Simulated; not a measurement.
# Na4Mg2Pb2, PBE: a self-consistent calculation at fixed positions

Program: an electronic-structure code (development build), plane waves with its own PAW datasets. The cell matches entry 4338303 of the Crystallography Open Database, at 0.981 times its volume per atom.

## Input

Lengths are in Å, energies in eV and positions fractional. Keys for the starting density, mixing and convergence are left out.

```yaml
crystal:
  lattice:
    - [5.077371, 0.0, 0.0]
    - [-2.538686, 4.397133, 0.0]
    - [0.0, 0.0, 10.106055]
  atoms:
    - { symbol: Na, position: [0.3333, 0.6667, 0.5808] }
    - { symbol: Na, position: [0.6666, 0.3333, 0.0808] }
    - { symbol: Na, position: [0.3333, 0.6667, 0.9192] }
    - { symbol: Na, position: [0.6667, 0.3334, 0.4192] }
    - { symbol: Mg, position: [0.0, 0.0, 0.25] }
    - { symbol: Mg, position: [0.0, 0.0, 0.75] }
    - { symbol: Pb, position: [0.3333, 0.6667, 0.25] }
    - { symbol: Pb, position: [0.6666, 0.3333, 0.75] }
kpoints:
  mp_grid: { grid: [4, 4, 2], shift: [0.0, 0.0, 0.5] }
magnetization:
  spin_polarized: false
scf:
  occupations: { method: fermi_dirac }
  lower_state_search: "off"
hamiltonian:
  pseudopotentials: { kind: paw }
  xc: pbe
basis:
  ecutwfc: 420
```

## Result

- Free energy: -33607.0730 eV per cell, -4200.8841 eV per atom (its zero depends on the PAW datasets)
- Energy extrapolated to zero smearing: -33607.0418 eV per cell
- Valence electrons: 84
- k-points at the start of the run: 16
- Spin: not polarised

Electrons near each atom are the smooth valence density's integral over a sphere (radii in Å: Na 1.40, Mg 1.40, Pb 1.40). The spheres may overlap, only waves up to 11 Å⁻¹ are summed, and the values aren't ionic charges.

| Atom | Electrons |
|---|---|
| Na 1 | 8.26 |
| Na 2 | 8.26 |
| Na 3 | 8.26 |
| Na 4 | 8.26 |
| Mg 5 | 8.85 |
| Mg 6 | 8.85 |
| Pb 7 | 12.16 |
| Pb 8 | 12.16 |

Long-wave Fourier components of the smooth valence density, as its integral over the cell times exp(-iG·r), in electrons:

| h k l | d, Å | Re | Im |
|---|---|---|---|
| 0 0 2 | 5.053 | -22.8 | 0.00 |
| 0 1 0 | 4.397 | -9.08 | 0.00 |
| 1 -1 0 | 4.397 | -9.09 | -0.01 |
| 1 0 0 | 4.397 | -9.09 | -0.01 |
| 0 1 1 | 4.032 | 4.50 | 0.00 |
| 0 1 -1 | 4.032 | -4.49 | 0.00 |
| 1 -1 1 | 4.032 | 4.50 | 0.00 |
| 1 -1 -1 | 4.032 | -4.50 | 0.00 |
| 1 0 1 | 4.032 | -4.50 | -0.01 |
| 1 0 -1 | 4.032 | 4.49 | 0.00 |
| 0 1 2 | 3.317 | -13.7 | 0.00 |
| 0 1 -2 | 3.317 | -13.7 | 0.00 |
| 1 -1 2 | 3.317 | -13.7 | 0.00 |
| 1 -1 -2 | 3.317 | -13.7 | 0.00 |

This state isn't known to be the ground state.
